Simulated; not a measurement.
# Si3As6, a composed functional: a self-consistent calculation at fixed positions

Program: an electronic-structure code (development build), plane waves with its own PAW datasets. The cell is a known structure type with other elements put in, at an estimated volume. It was generated, and needn't be a real material.

## Input

Lengths are in Å, energies in eV and positions fractional. Keys for the starting density, mixing and convergence are left out.

```yaml
crystal:
  lattice:
    - [3.116646, 5.398184, 0.0]
    - [-3.116646, 5.398184, 0.0]
    - [0.0, 0.0, 6.857047]
  atoms:
    - { symbol: Si, position: [0.47, 0.53, 0.66667] }
    - { symbol: Si, position: [0.0, 0.47, 0.33334] }
    - { symbol: Si, position: [0.53, 0.0, 0.0] }
    - { symbol: As, position: [0.4146, 0.8532, 0.78543] }
    - { symbol: As, position: [0.7322, 0.4146, 0.4521] }
    - { symbol: As, position: [0.8532, 0.7322, 0.11876] }
    - { symbol: As, position: [0.2678, 0.1468, 0.21457] }
    - { symbol: As, position: [0.1468, 0.5854, 0.5479] }
    - { symbol: As, position: [0.5854, 0.2678, 0.88124] }
kpoints:
  mp_grid: { grid: [2, 2, 2], shift: [0, 0, 0] }
magnetization:
  spin_polarized: false
scf:
  occupations: { method: fermi_dirac }
hamiltonian:
  pseudopotentials: { kind: paw }
  xc:
    exchange: pbe
    correlation: pbe
    exx: { coeff: 0.231, omega: 0.184 }
basis:
  ecutwfc: 420
```

## Result

The hybrid ran on the mesh above. Its free energy and density were then corrected to a 4×4×3 mesh, by adding the change that a PBE run showed between the two meshes.

- Free energy: -31036.7920 eV per cell, -3448.5324 eV per atom (its zero depends on the PAW datasets)
- Valence electrons: 102
- k-points at the start of the run: 4
- Spin: not polarised

Electrons near each atom are the smooth valence density's integral over a sphere (radii in Å: Si 1.40, As 1.40). The spheres may overlap, only waves up to 11 Å⁻¹ are summed, and the values aren't ionic charges.

| Atom | Electrons |
|---|---|
| Si 1 | 5.02 |
| Si 2 | 5.02 |
| Si 3 | 5.02 |
| As 4 | 14.51 |
| As 5 | 14.51 |
| As 6 | 14.51 |
| As 7 | 14.51 |
| As 8 | 14.51 |
| As 9 | 14.51 |

Long-wave Fourier components of the smooth valence density, as its integral over the cell times exp(-iG·r), in electrons:

| h k l | d, Å | Re | Im |
|---|---|---|---|
| 0 1 0 | 5.398 | -12.1 | 0.00 |
| 1 1 0 | 5.398 | -12.1 | 0.00 |
| 1 0 0 | 5.398 | -12.1 | 0.00 |
| 0 1 1 | 4.242 | 18.3 | 0.00 |
| 0 1 -1 | 4.242 | 31.8 | 0.00 |
| 1 1 1 | 4.242 | -15.9 | 27.6 |
| 1 1 -1 | 4.242 | -9.13 | -15.8 |
| 1 0 1 | 4.242 | -9.13 | -15.8 |
| 1 0 -1 | 4.242 | -15.9 | 27.6 |
| 1 2 0 | 3.117 | -13.9 | -24.4 |
| 1 -1 0 | 3.117 | -13.9 | -24.4 |
| 2 1 0 | 3.117 | -13.9 | 24.4 |
| 0 1 2 | 2.894 | -4.07 | 0.00 |
| 0 1 -2 | 2.894 | -41.6 | 0.00 |

This state isn't known to be the ground state.
